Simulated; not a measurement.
# Br6Sc2, a composed functional: a self-consistent calculation at fixed positions

Program: an electronic-structure code (development build), plane waves with its own PAW datasets. The cell is a known structure type with other elements put in, then strained and with its atoms displaced. It was generated, and needn't be a real material.

## Input

Lengths are in Å, energies in eV and positions fractional. Keys for the starting density, mixing and convergence are left out.

```yaml
crystal:
  lattice:
    - [3.763741, 6.694298, -0.174643]
    - [-3.858441, 6.748973, -0.127634]
    - [-0.026198, -0.097258, 4.323056]
  atoms:
    - { symbol: Br, position: [0.281616, 0.073771, 0.238434] }
    - { symbol: Br, position: [0.876154, 0.384808, 0.757647] }
    - { symbol: Br, position: [0.62701, 0.281791, 0.23323] }
    - { symbol: Br, position: [0.681687, 0.874887, 0.782153] }
    - { symbol: Br, position: [0.076336, 0.600475, 0.288529] }
    - { symbol: Br, position: [0.418956, 0.662182, 0.726717] }
    - { symbol: Sc, position: [0.650453, 0.691595, 0.28852] }
    - { symbol: Sc, position: [0.343673, 0.313136, 0.702864] }
kpoints:
  mp_grid: { grid: [2, 2, 3], shift: [0, 0, 0] }
magnetization:
  spin_polarized: false
scf:
  occupations: { method: fermi_dirac, width: 0.0124 }
hamiltonian:
  pseudopotentials: { kind: paw }
  xc:
    exchange: pbe
    correlation: pbe
    exx: { coeff: 0.458, omega: 0.192 }
basis:
  ecutwfc: 420
```

## Result

The hybrid ran on the mesh above. Its free energy and density were then corrected to a 3×3×4 mesh, by adding the change that a PBE run showed between the two meshes.

- Free energy: -21004.5421 eV per cell, -2625.5678 eV per atom (its zero depends on the PAW datasets)
- Valence electrons: 64
- k-points at the start of the run: 8
- Spin: not polarised

Electrons near each atom are the smooth valence density's integral over a sphere (radii in Å: Br 1.40, Sc 1.40). The spheres may overlap, only waves up to 11 Å⁻¹ are summed, and the values aren't ionic charges.

| Atom | Electrons |
|---|---|
| Br 1 | 6.11 |
| Br 2 | 6.12 |
| Br 3 | 6.09 |
| Br 4 | 6.21 |
| Br 5 | 6.12 |
| Br 6 | 6.17 |
| Sc 7 | 9.13 |
| Sc 8 | 8.91 |

Long-wave Fourier components of the smooth valence density, as its integral over the cell times exp(-iG·r), in electrons:

| h k l | d, Å | Re | Im |
|---|---|---|---|
| 1 1 0 | 6.716 | -12.2 | -3.01 |
| 0 1 0 | 6.670 | -10.9 | 0.46 |
| 1 0 0 | 6.587 | -13.9 | 2.17 |
| 0 0 1 | 4.319 | -4.05 | -0.09 |
| 1 2 0 | 3.885 | 5.01 | -4.15 |
| 2 1 0 | 3.836 | 6.80 | 1.20 |
| 1 -1 0 | 3.811 | 6.27 | 0.18 |
| 1 1 -1 | 3.710 | 5.72 | -1.20 |
| 1 0 -1 | 3.668 | -2.65 | 3.65 |
| 0 1 -1 | 3.644 | -2.70 | 1.20 |
| 0 1 1 | 3.607 | 8.75 | -2.81 |
| 1 1 1 | 3.561 | -2.89 | -0.32 |
| 1 0 1 | 3.559 | 5.18 | 0.24 |
| 2 2 0 | 3.358 | -5.65 | -0.76 |

This state isn't known to be the ground state.
